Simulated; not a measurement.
# Sn2Pd4, r2SCAN: a self-consistent calculation at fixed positions

Program: an electronic-structure code (development build), plane waves with its own PAW datasets. The cell is a known structure type with other elements put in, at an estimated volume. It was generated, and needn't be a real material.

## Input

Lengths are in Å, energies in eV and positions fractional. Keys for the starting density, mixing and convergence are left out.

```yaml
crystal:
  lattice:
    - [0.0, 3.801917, 3.801917]
    - [3.801917, 0.0, 3.801917]
    - [3.801917, 3.801917, 0.0]
  atoms:
    - { symbol: Sn, position: [0.0, 0.0, 0.0] }
    - { symbol: Sn, position: [0.25, 0.25, 0.25] }
    - { symbol: Pd, position: [0.625, 0.625, 0.625] }
    - { symbol: Pd, position: [0.125, 0.625, 0.625] }
    - { symbol: Pd, position: [0.625, 0.625, 0.125] }
    - { symbol: Pd, position: [0.625, 0.125, 0.625] }
kpoints:
  mp_grid: { grid: [4, 4, 4], shift: [0.0, 0.0, 0.0] }
magnetization:
  spin_polarized: false
scf:
  occupations: { method: fermi_dirac }
  lower_state_search: "off"
hamiltonian:
  pseudopotentials: { kind: paw }
  xc: r2scan
basis:
  ecutwfc: 500
```

## Result

- Free energy: -40021.1180 eV per cell, -6670.1863 eV per atom (its zero depends on the PAW datasets)
- Energy extrapolated to zero smearing: -40021.0537 eV per cell
- Valence electrons: 100
- k-points at the start of the run: 8
- Spin: not polarised

Electrons near each atom are the smooth valence density's integral over a sphere (radii in Å: Sn 1.40, Pd 1.40). The spheres may overlap, only waves up to 11 Å⁻¹ are summed, and the values aren't ionic charges.

| Atom | Electrons |
|---|---|
| Sn 1 | 12.06 |
| Sn 2 | 12.06 |
| Pd 3 | 17.36 |
| Pd 4 | 17.36 |
| Pd 5 | 17.36 |
| Pd 6 | 17.36 |

Long-wave Fourier components of the smooth valence density, as its integral over the cell times exp(-iG·r), in electrons:

| h k l | d, Å | Re | Im |
|---|---|---|---|
| 0 0 1 | 4.390 | -10.1 | 10.1 |
| 0 1 0 | 4.390 | -10.1 | 10.1 |
| 1 0 0 | 4.390 | -10.1 | 10.1 |
| 1 1 1 | 4.390 | -10.1 | -10.1 |
| 1 1 2 | 2.688 | 14.6 | 0.00 |
| 1 -1 0 | 2.688 | 14.6 | 0.00 |
| 0 1 -1 | 2.688 | 14.6 | 0.00 |
| 1 0 -1 | 2.688 | 14.6 | 0.00 |
| 1 2 1 | 2.688 | 14.6 | 0.00 |
| 2 1 1 | 2.688 | 14.6 | 0.00 |
| 0 1 2 | 2.293 | 18.8 | 18.8 |
| 0 2 1 | 2.293 | 18.8 | 18.8 |
| 1 0 2 | 2.293 | 18.8 | 18.8 |
| 1 2 0 | 2.293 | 18.8 | 18.8 |

This state isn't known to be the ground state.
